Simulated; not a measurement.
# ReCl6Cs2, r2SCAN +U: a self-consistent calculation at fixed positions

Program: an electronic-structure code (development build), plane waves with its own PAW datasets. The cell is a known structure type with other elements put in, at an estimated volume. It was generated, and needn't be a real material.

## Input

Lengths are in Å, energies in eV and positions fractional. Keys for the starting density, mixing and convergence are left out.

```yaml
crystal:
  lattice:
    - [0.0, 5.113053, 5.113053]
    - [5.113053, 0.0, 5.113053]
    - [5.113053, 5.113053, 0.0]
  atoms:
    - { symbol: Re, position: [0.0, 0.0, 0.0] }
    - { symbol: Cl, position: [0.761, 0.239, 0.239] }
    - { symbol: Cl, position: [0.239, 0.761, 0.239] }
    - { symbol: Cl, position: [0.239, 0.761, 0.761] }
    - { symbol: Cl, position: [0.761, 0.239, 0.761] }
    - { symbol: Cl, position: [0.239, 0.239, 0.761] }
    - { symbol: Cl, position: [0.761, 0.761, 0.239] }
    - { symbol: Cs, position: [0.25, 0.25, 0.25] }
    - { symbol: Cs, position: [0.75, 0.75, 0.75] }
kpoints:
  mp_grid: { grid: [3, 3, 3], shift: [0.0, 0.0, 0.0] }
magnetization:
  spin_polarized: false
scf:
  occupations: { method: fermi_dirac }
  lower_state_search: "off"
hamiltonian:
  pseudopotentials: { kind: paw }
  xc: r2scan
  hubbard:
    projectors: all-electron-ortho-atomic
    sites: [{ species: Re, l: d, u_eff: 0.7 }]
basis:
  ecutwfc: 500
```

## Result

- Free energy: -28766.2537 eV per cell, -3196.2504 eV per atom (its zero depends on the PAW datasets)
- Energy extrapolated to zero smearing: -28766.0749 eV per cell
- Valence electrons: 75
- k-points at the start of the run: 4
- Spin: not polarised

Electrons near each atom are the smooth valence density's integral over a sphere (radii in Å: Re 1.40, Cl 1.28, Cs 1.40). The spheres may overlap, only waves up to 11 Å⁻¹ are summed, and the values aren't ionic charges.

| Atom | Electrons |
|---|---|
| Re 1 | 13.32 |
| Cl 2 | 6.22 |
| Cl 3 | 6.22 |
| Cl 4 | 6.22 |
| Cl 5 | 6.22 |
| Cl 6 | 6.22 |
| Cl 7 | 6.22 |
| Cs 8 | 6.68 |
| Cs 9 | 6.68 |

Eigenvalues of the Hubbard occupation matrices (for one spin):

- Re 1 5d: 0.40 0.40 0.64 0.64 0.64

Long-wave Fourier components of the smooth valence density, as its integral over the cell times exp(-iG·r), in electrons:

| h k l | d, Å | Re | Im |
|---|---|---|---|
| 0 0 1 | 5.904 | 14.9 | 0.00 |
| 0 1 0 | 5.904 | 14.9 | 0.00 |
| 1 0 0 | 5.904 | 14.9 | 0.00 |
| 1 1 1 | 5.904 | 14.9 | 0.00 |
| 0 1 1 | 5.113 | 11.2 | 0.00 |
| 1 0 1 | 5.113 | 11.2 | 0.00 |
| 1 1 0 | 5.113 | 11.2 | 0.00 |
| 0 1 -1 | 3.615 | 9.10 | 0.00 |
| 1 0 -1 | 3.615 | 9.10 | 0.00 |
| 1 1 2 | 3.615 | 9.10 | 0.00 |
| 1 2 1 | 3.615 | 9.10 | 0.00 |
| 1 -1 0 | 3.615 | 9.10 | 0.00 |
| 2 1 1 | 3.615 | 9.10 | 0.00 |
| 0 1 2 | 3.083 | 7.80 | 0.00 |

This state isn't known to be the ground state.
